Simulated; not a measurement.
# N4S4Eu2C4, PBE: a self-consistent calculation at fixed positions

Program: an electronic-structure code (development build), plane waves with its own PAW datasets. The cell is a known structure type with other elements put in, then strained and with its atoms displaced. It was generated, and needn't be a real material.

## Input

Lengths are in Å, energies in eV and positions fractional. Keys for the starting density, mixing and convergence are left out.

```yaml
crystal:
  lattice:
    - [4.780688, 3.176019, -0.098472]
    - [4.84631, -3.273577, -0.025365]
    - [0.283215, 0.088538, -7.978715]
  atoms:
    - { symbol: "N", position: [0.729502, 0.155412, 0.445657] }
    - { symbol: "N", position: [0.836395, 0.280773, 0.055128] }
    - { symbol: "N", position: [0.279186, 0.839359, 0.554991] }
    - { symbol: "N", position: [0.164424, 0.723573, 0.941846] }
    - { symbol: S, position: [0.245047, 0.351264, 0.32501] }
    - { symbol: S, position: [0.646314, 0.75595, 0.171603] }
    - { symbol: S, position: [0.753605, 0.649798, 0.670525] }
    - { symbol: S, position: [0.346595, 0.248577, 0.82818] }
    - { symbol: Eu, position: [0.101712, 0.901074, 0.248961] }
    - { symbol: Eu, position: [0.904093, 0.093303, 0.756269] }
    - { symbol: C, position: [0.513898, 0.244801, 0.397175] }
    - { symbol: C, position: [0.75228, 0.479992, 0.098392] }
    - { symbol: C, position: [0.475453, 0.764369, 0.599405] }
    - { symbol: C, position: [0.243361, 0.521656, 0.897287] }
kpoints:
  mp_grid: { grid: [4, 4, 3], shift: [0.0, 0.5, 0.5] }
magnetization:
  spin_polarized: false
scf:
  occupations: { method: fermi_dirac, width: 0.0128 }
  lower_state_search: "off"
hamiltonian:
  pseudopotentials: { kind: paw }
  xc: pbe
basis:
  ecutwfc: 420
```

## Result

- Free energy: -23671.1439 eV per cell, -1690.7960 eV per atom (its zero depends on the PAW datasets)
- Energy extrapolated to zero smearing: -23671.1182 eV per cell
- Valence electrons: 94
- k-points at the start of the run: 24
- Spin: not polarised

Electrons near each atom are the smooth valence density's integral over a sphere (radii in Å: N 1.02, S 1.32, Eu 1.40, C 1.06). The spheres may overlap, only waves up to 11 Å⁻¹ are summed, and the values aren't ionic charges.

| Atom | Electrons |
|---|---|
| N 1 | 5.24 |
| N 2 | 5.45 |
| N 3 | 5.51 |
| N 4 | 5.42 |
| S 5 | 5.82 |
| S 6 | 5.76 |
| S 7 | 5.74 |
| S 8 | 5.81 |
| Eu 9 | 14.72 |
| Eu 10 | 14.72 |
| C 11 | 4.79 |
| C 12 | 5.05 |
| C 13 | 5.13 |
| C 14 | 5.03 |

Long-wave Fourier components of the smooth valence density, as its integral over the cell times exp(-iG·r), in electrons:

| h k l | d, Å | Re | Im |
|---|---|---|---|
| 0 0 1 | 7.973 | 0.72 | 0.04 |
| 0 1 0 | 5.408 | 14.5 | 0.55 |
| 1 0 0 | 5.303 | 13.9 | -0.66 |
| 1 1 0 | 4.808 | 25.9 | -0.25 |
| 1 0 1 | 4.512 | 1.40 | 0.68 |
| 0 1 1 | 4.492 | -1.47 | -0.18 |
| 0 1 -1 | 4.459 | -14.4 | -0.61 |
| 1 0 -1 | 4.325 | 14.9 | -0.18 |
| 1 1 1 | 4.208 | 0.35 | 0.03 |
| 1 1 -1 | 4.031 | 1.16 | -0.09 |
| 0 0 2 | 3.986 | -16.2 | 0.85 |
| 1 0 2 | 3.259 | -2.39 | 1.56 |
| 1 -1 0 | 3.224 | 1.52 | 0.09 |
| 0 1 2 | 3.221 | -1.76 | 0.30 |

This state isn't known to be the ground state.
